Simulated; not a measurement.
# Cr2O2Br2, PBE: a self-consistent calculation at fixed positions

Program: an electronic-structure code (development build), plane waves with its own PAW datasets. The cell is a slab in vacuum. It was generated, and needn't be a real material.

## Input

Lengths are in Å, energies in eV and positions fractional. Keys for the starting density, mixing and convergence are left out.

```yaml
crystal:
  lattice:
    - [3.821307, 0.0, 0.0]
    - [-0.071191, -9.257321, 0.0]
    - [0.0, 0.0, 15.366087]
  atoms:
    - { symbol: Cr, position: [0.241576, 0.063772, 0.070431], spin: 3.0 }
    - { symbol: Cr, position: [0.776201, 0.818037, 0.12349], spin: 3.0 }
    - { symbol: O, position: [0.220552, 0.87818, 0.153158] }
    - { symbol: O, position: [0.753757, 0.997333, 0.058239] }
    - { symbol: Br, position: [0.244039, 0.31341, 0.010601] }
    - { symbol: Br, position: [0.749892, 0.554212, 0.181621] }
kpoints:
  mp_grid: { grid: [5, 2, 1], shift: [0.5, 0.5, 0.0] }
magnetization:
  spin_polarized: true
scf:
  occupations: { method: fermi_dirac }
hamiltonian:
  pseudopotentials: { kind: paw }
  xc: pbe
basis:
  ecutwfc: 420
```

## Result

- Free energy: -13456.8352 eV per cell, -2242.8059 eV per atom (its zero depends on the PAW datasets)
- Energy extrapolated to zero smearing: -13456.7454 eV per cell
- Valence electrons: 54
- k-points at the start of the run: 5
- Spin: collinear
- Total spin moment of the cell: about 6.0 μB

Electrons near each atom are the smooth valence density's integral over a sphere (radii in Å: Cr 1.40, O 0.95, Br 1.40). The spheres may overlap, only waves up to 11 Å⁻¹ are summed, and the values aren't ionic charges. The spin moments are the program's own, from other spheres that don't overlap.

| Atom | Electrons | Spin moment, μB |
|---|---|---|
| Cr 1 | 13.15 | 2.65 |
| Cr 2 | 13.41 | 2.36 |
| O 3 | 5.59 | -0.12 |
| O 4 | 5.64 | -0.12 |
| Br 5 | 5.98 | -0.13 |
| Br 6 | 5.94 | -0.17 |

Long-wave Fourier components of the smooth valence density, as the integral over the cell of the density times exp(-iG·r), in electrons:

| h k l | d, Å | Re | Im |
|---|---|---|---|
| 0 0 1 | 15.366 | 40.6 | -29.1 |
| 0 1 0 | 9.257 | 19.0 | 7.17 |
| 0 1 1 | 7.929 | 28.4 | -7.51 |
| 0 1 -1 | 7.929 | 6.49 | 10.1 |
| 0 0 2 | 7.683 | 12.7 | -37.5 |
| 0 1 2 | 5.912 | 23.2 | -27.5 |
| 0 1 -2 | 5.912 | -0.59 | 6.39 |
| 0 0 3 | 5.122 | -7.95 | -25.8 |
| 0 2 0 | 4.629 | 6.43 | 6.34 |
| 0 1 3 | 4.482 | 3.37 | -37.5 |
| 0 1 -3 | 4.482 | -2.29 | 2.47 |
| 0 2 1 | 4.432 | 9.57 | 0.67 |
| 0 2 -1 | 4.432 | 0.71 | 7.44 |
| 0 2 2 | 3.965 | 8.75 | -6.18 |

This state isn't known to be the ground state.
